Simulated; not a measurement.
# CeSn2Ni2, PBE: a self-consistent calculation at fixed positions

Program: an electronic-structure code (development build), plane waves with its own PAW datasets. The cell matches entry 1525303 of the Crystallography Open Database, at 1.041 times its volume per atom.

## Input

Lengths are in Å, energies in eV and positions fractional. Keys for the starting density, mixing and convergence are left out.

```yaml
crystal:
  lattice:
    - [-2.24819095, 2.24819095, 5.13901178]
    - [2.24819095, -2.24819095, 5.13901178]
    - [2.24819095, 2.24819095, -5.13901178]
  atoms:
    - { symbol: Ce, position: [0.0, 0.0, 0.0] }
    - { symbol: Sn, position: [0.371, 0.371, 0.0] }
    - { symbol: Sn, position: [0.629, 0.629, 0.0] }
    - { symbol: Ni, position: [0.75, 0.25, 0.5] }
    - { symbol: Ni, position: [0.25, 0.75, 0.5] }
kpoints:
  mp_grid: { grid: [5, 5, 6], shift: [0.5, 0.5, 0.5] }
magnetization:
  spin_polarized: true
scf:
  occupations: { method: cold, width: 0.0727 }
hamiltonian:
  pseudopotentials: { kind: paw }
  xc: pbe
basis:
  ecutwfc: 420
```

## Result

- Free energy: -30305.4331 eV per cell, -6061.0866 eV per atom (its zero depends on the PAW datasets)
- Energy extrapolated to zero smearing: -30305.4336 eV per cell
- Valence electrons: 76
- k-points at the start of the run: 45
- Spin: collinear
- Total spin moment of the cell: about 0.8 μB

Electrons near each atom are the smooth valence density's integral over a sphere (radii in Å: Ce 1.40, Sn 1.40, Ni 1.38). The spheres may overlap, only waves up to 11 Å⁻¹ are summed, and the values aren't ionic charges. The spin moments are the program's own, from other spheres that don't overlap.

| Atom | Electrons | Spin moment, μB |
|---|---|---|
| Ce 1 | 9.18 | 0.80 |
| Sn 2 | 12.54 | 0.00 |
| Sn 3 | 12.54 | 0.00 |
| Ni 4 | 17.61 | -0.03 |
| Ni 5 | 17.61 | -0.03 |

Long-wave Fourier components of the smooth valence density, as the integral over the cell of the density times exp(-iG·r), in electrons:

| h k l | d, Å | Re | Im |
|---|---|---|---|
| 1 1 -1 | 5.139 | -25.3 | 0.00 |
| 0 1 0 | 4.119 | -7.18 | 0.00 |
| 0 1 -1 | 4.119 | -7.18 | 0.00 |
| 1 0 0 | 4.119 | -7.18 | 0.00 |
| 1 0 -1 | 4.119 | -7.18 | 0.00 |
| 0 0 1 | 3.179 | -5.99 | 0.00 |
| 1 -1 0 | 3.179 | -5.99 | 0.00 |
| 1 2 -2 | 2.725 | 15.1 | 0.00 |
| 1 2 -1 | 2.725 | 15.1 | 0.00 |
| 2 1 -2 | 2.725 | 15.1 | 0.00 |
| 2 1 -1 | 2.725 | 15.1 | 0.00 |
| 0 2 -1 | 2.704 | 28.8 | 0.00 |
| 1 1 0 | 2.704 | 28.8 | 0.00 |
| 1 1 -2 | 2.704 | 28.8 | 0.00 |

This state isn't known to be the ground state. An open f shell has many self-consistent states, and a run often ends in a higher one.
